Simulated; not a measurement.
# ScCs2F6, Hartree-Fock: a self-consistent calculation at fixed positions

Program: an electronic-structure code (development build), plane waves with its own PAW datasets. The cell is a known structure type with other elements put in, at an estimated volume. It was generated, and needn't be a real material.

## Input

Lengths are in Å, energies in eV and positions fractional. Keys for the starting density, mixing and convergence are left out.

```yaml
crystal:
  lattice:
    - [3.218948, 5.57538, 0.0]
    - [-3.218948, 5.57538, 0.0]
    - [0.0, 0.0, 5.037478]
  atoms:
    - { symbol: Sc, position: [0.0, 0.0, 0.0] }
    - { symbol: Cs, position: [0.3333, 0.3334, 0.692] }
    - { symbol: Cs, position: [0.6667, 0.6666, 0.308] }
    - { symbol: F, position: [0.16, 0.68, 0.198] }
    - { symbol: F, position: [0.16, 0.16, 0.198] }
    - { symbol: F, position: [0.68, 0.16, 0.198] }
    - { symbol: F, position: [0.84, 0.32, 0.802] }
    - { symbol: F, position: [0.32, 0.84, 0.802] }
    - { symbol: F, position: [0.84, 0.84, 0.802] }
kpoints:
  mp_grid: { grid: [2, 2, 3], shift: [0, 0, 0] }
magnetization:
  spin_polarized: false
scf:
  occupations: { method: fermi_dirac }
hamiltonian:
  pseudopotentials: { kind: paw }
  xc: hf
basis:
  ecutwfc: 420
```

## Result

The hybrid ran on the mesh above. Its free energy and density were then corrected to a 3×3×4 mesh, by adding the change that a PBE run showed between the two meshes.

- Free energy: -18130.7299 eV per cell, -2014.5255 eV per atom (its zero depends on the PAW datasets)
- Valence electrons: 71
- k-points at the start of the run: 6
- Spin: not polarised

Electrons near each atom are the smooth valence density's integral over a sphere (radii in Å: Sc 1.40, Cs 1.40, F 0.96). The spheres may overlap, only waves up to 11 Å⁻¹ are summed, and the values aren't ionic charges.

| Atom | Electrons |
|---|---|
| Sc 1 | 9.73 |
| Cs 2 | 6.66 |
| Cs 3 | 6.66 |
| F 4 | 6.80 |
| F 5 | 6.74 |
| F 6 | 6.74 |
| F 7 | 6.80 |
| F 8 | 6.74 |
| F 9 | 6.74 |

Long-wave Fourier components of the smooth valence density, as its integral over the cell times exp(-iG·r), in electrons:

| h k l | d, Å | Re | Im |
|---|---|---|---|
| 0 1 0 | 5.575 | 10.9 | 0.00 |
| 1 0 0 | 5.575 | 11.0 | 0.00 |
| 1 1 0 | 5.575 | 11.0 | 0.00 |
| 0 0 1 | 5.037 | 16.8 | 0.00 |
| 0 1 1 | 3.738 | 9.05 | 0.00 |
| 0 1 -1 | 3.738 | 13.2 | 0.00 |
| 1 0 1 | 3.738 | 8.90 | 0.00 |
| 1 0 -1 | 3.738 | 13.4 | 0.00 |
| 1 1 1 | 3.738 | 13.4 | 0.00 |
| 1 1 -1 | 3.738 | 8.90 | 0.00 |
| 1 -1 0 | 3.219 | 1.73 | 0.00 |
| 1 2 0 | 3.219 | 1.73 | 0.00 |
| 2 1 0 | 3.219 | 1.96 | 0.00 |
| 0 2 0 | 2.788 | -12.7 | 0.00 |

This state isn't known to be the ground state.
